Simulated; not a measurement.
# Pb2O6Rb4, a composed functional: a self-consistent calculation at fixed positions

Program: an electronic-structure code (development build), plane waves with its own PAW datasets. The cell matches entry 1527545 of the Crystallography Open Database, at 0.983 times its volume per atom.

## Input

Lengths are in Å, energies in eV and positions fractional. Keys for the starting density, mixing and convergence are left out.

```yaml
crystal:
  lattice:
    - [5.387335, 3.725105, 0.0]
    - [5.387335, -3.725105, 0.0]
    - [0.0, 0.0, -5.975876]
  atoms:
    - { symbol: Pb, position: [0.0924, 0.9076, 0.75] }
    - { symbol: Pb, position: [0.9076, 0.0924, 0.25] }
    - { symbol: O, position: [0.123, 0.123, 0.0] }
    - { symbol: O, position: [0.877, 0.877, 0.5] }
    - { symbol: O, position: [0.877, 0.877, 0.0] }
    - { symbol: O, position: [0.123, 0.123, 0.5] }
    - { symbol: O, position: [0.39, 0.61, 0.81] }
    - { symbol: O, position: [0.61, 0.39, 0.31] }
    - { symbol: Rb, position: [0.4818, 0.1938, 0.75] }
    - { symbol: Rb, position: [0.5182, 0.8062, 0.25] }
    - { symbol: Rb, position: [0.8062, 0.5182, 0.75] }
    - { symbol: Rb, position: [0.1938, 0.4818, 0.25] }
kpoints:
  mp_grid: { grid: [3, 3, 3], shift: [0.0, 0.0, 0.0] }
magnetization:
  spin_polarized: false
scf:
  occupations: { method: fermi_dirac }
  lower_state_search: "off"
hamiltonian:
  pseudopotentials: { kind: paw }
  xc: { exchange: { pbe: 0.71, slater: 0.29 }, correlation: vwn5 }
basis:
  ecutwfc: 420
```

## Result

- Free energy: -40270.7464 eV per cell, -3355.8955 eV per atom (its zero depends on the PAW datasets)
- Energy extrapolated to zero smearing: -40270.7448 eV per cell
- Valence electrons: 100
- k-points at the start of the run: 8
- Spin: not polarised

Electrons near each atom are the smooth valence density's integral over a sphere (radii in Å: Pb 1.40, O 0.95, Rb 1.40). The spheres may overlap, only waves up to 11 Å⁻¹ are summed, and the values aren't ionic charges.

| Atom | Electrons |
|---|---|
| Pb 1 | 12.30 |
| Pb 2 | 12.30 |
| O 3 | 5.66 |
| O 4 | 5.66 |
| O 5 | 5.66 |
| O 6 | 5.66 |
| O 7 | 5.52 |
| O 8 | 5.52 |
| Rb 9 | 7.50 |
| Rb 10 | 7.50 |
| Rb 11 | 7.50 |
| Rb 12 | 7.50 |

Long-wave Fourier components of the smooth valence density, as the integral over the cell of the density times exp(-iG·r), in electrons:

| h k l | d, Å | Re | Im |
|---|---|---|---|
| 0 1 0 | 6.128 | 17.5 | 0.00 |
| 1 0 0 | 6.128 | 17.5 | 0.00 |
| 1 1 0 | 5.387 | 21.8 | 0.00 |
| 0 1 1 | 4.278 | -7.49 | 2.60 |
| 0 1 -1 | 4.278 | 7.49 | 2.60 |
| 1 0 1 | 4.278 | 7.49 | -2.60 |
| 1 0 -1 | 4.278 | -7.49 | -2.60 |
| 1 -1 0 | 3.725 | 24.6 | 0.00 |
| 1 2 0 | 3.235 | 4.11 | 0.00 |
| 2 1 0 | 3.235 | 4.11 | 0.00 |
| 1 -1 1 | 3.161 | 22.9 | 3.50 |
| 1 -1 -1 | 3.161 | -22.9 | 3.50 |
| 0 2 0 | 3.064 | 10.1 | 0.00 |
| 2 0 0 | 3.064 | 10.1 | 0.00 |

This state isn't known to be the ground state.
